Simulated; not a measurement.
# Ag2In4, a composed functional: a self-consistent calculation at fixed positions

Program: an electronic-structure code (development build), plane waves with its own PAW datasets. The cell is strained, with displaced atoms. It was generated, and needn't be a real material.

## Input

Lengths are in Å, energies in eV and positions fractional. Keys for the starting density, mixing and convergence are left out.

```yaml
crystal:
  lattice:
    - [0.016144, -0.001188, 5.557222]
    - [3.377326, -3.360063, 2.789233]
    - [3.369926, 3.368808, -2.769445]
  atoms:
    - { symbol: Ag, position: [0.261763, 0.996316, 0.987929] }
    - { symbol: Ag, position: [0.7572, 0.995855, 0.00221] }
    - { symbol: In, position: [0.662261, 0.502486, 0.811858] }
    - { symbol: In, position: [0.181414, 0.171265, 0.523758] }
    - { symbol: In, position: [0.345907, 0.494659, 0.180952] }
    - { symbol: In, position: [0.828772, 0.826343, 0.511931] }
kpoints:
  mp_grid: { grid: [4, 4, 4], shift: [0.5, 0.5, 0.5] }
magnetization:
  spin_polarized: false
scf:
  occupations: { method: fermi_dirac }
  lower_state_search: "off"
hamiltonian:
  pseudopotentials: { kind: paw }
  xc: { exchange: r2scan, correlation: pbe }
basis:
  ecutwfc: 500
```

## Result

- Free energy: -37653.1588 eV per cell, -6275.5265 eV per atom (its zero depends on the PAW datasets)
- Energy extrapolated to zero smearing: -37653.1153 eV per cell
- Valence electrons: 90
- k-points at the start of the run: 32
- Spin: not polarised

Electrons near each atom are the smooth valence density's integral over a sphere (radii in Å: Ag 1.40, In 1.40). The spheres may overlap, only waves up to 11 Å⁻¹ are summed, and the values aren't ionic charges.

| Atom | Electrons |
|---|---|
| Ag 1 | 18.27 |
| Ag 2 | 18.26 |
| In 3 | 11.45 |
| In 4 | 11.46 |
| In 5 | 11.44 |
| In 6 | 11.45 |

Long-wave Fourier components of the smooth valence density, as its integral over the cell times exp(-iG·r), in electrons:

| h k l | d, Å | Re | Im |
|---|---|---|---|
| 0 0 1 | 4.770 | 19.8 | 3.44 |
| 0 1 0 | 4.758 | 21.0 | 0.67 |
| 1 1 0 | 4.302 | -1.59 | 0.12 |
| 1 1 -1 | 4.285 | -2.27 | 1.48 |
| 1 0 0 | 4.284 | -2.35 | 0.02 |
| 1 0 -1 | 4.277 | -0.42 | -1.08 |
| 0 1 1 | 3.374 | 13.1 | 2.07 |
| 0 1 -1 | 3.364 | 12.8 | -1.09 |
| 2 1 -1 | 2.779 | 4.44 | 2.85 |
| 1 1 1 | 2.658 | 22.1 | -1.04 |
| 1 2 0 | 2.654 | -20.5 | 0.29 |
| 1 0 1 | 2.652 | -18.0 | 0.81 |
| 1 2 -1 | 2.648 | 19.8 | 1.09 |
| 1 0 -2 | 2.647 | 17.5 | 0.67 |

This state isn't known to be the ground state.
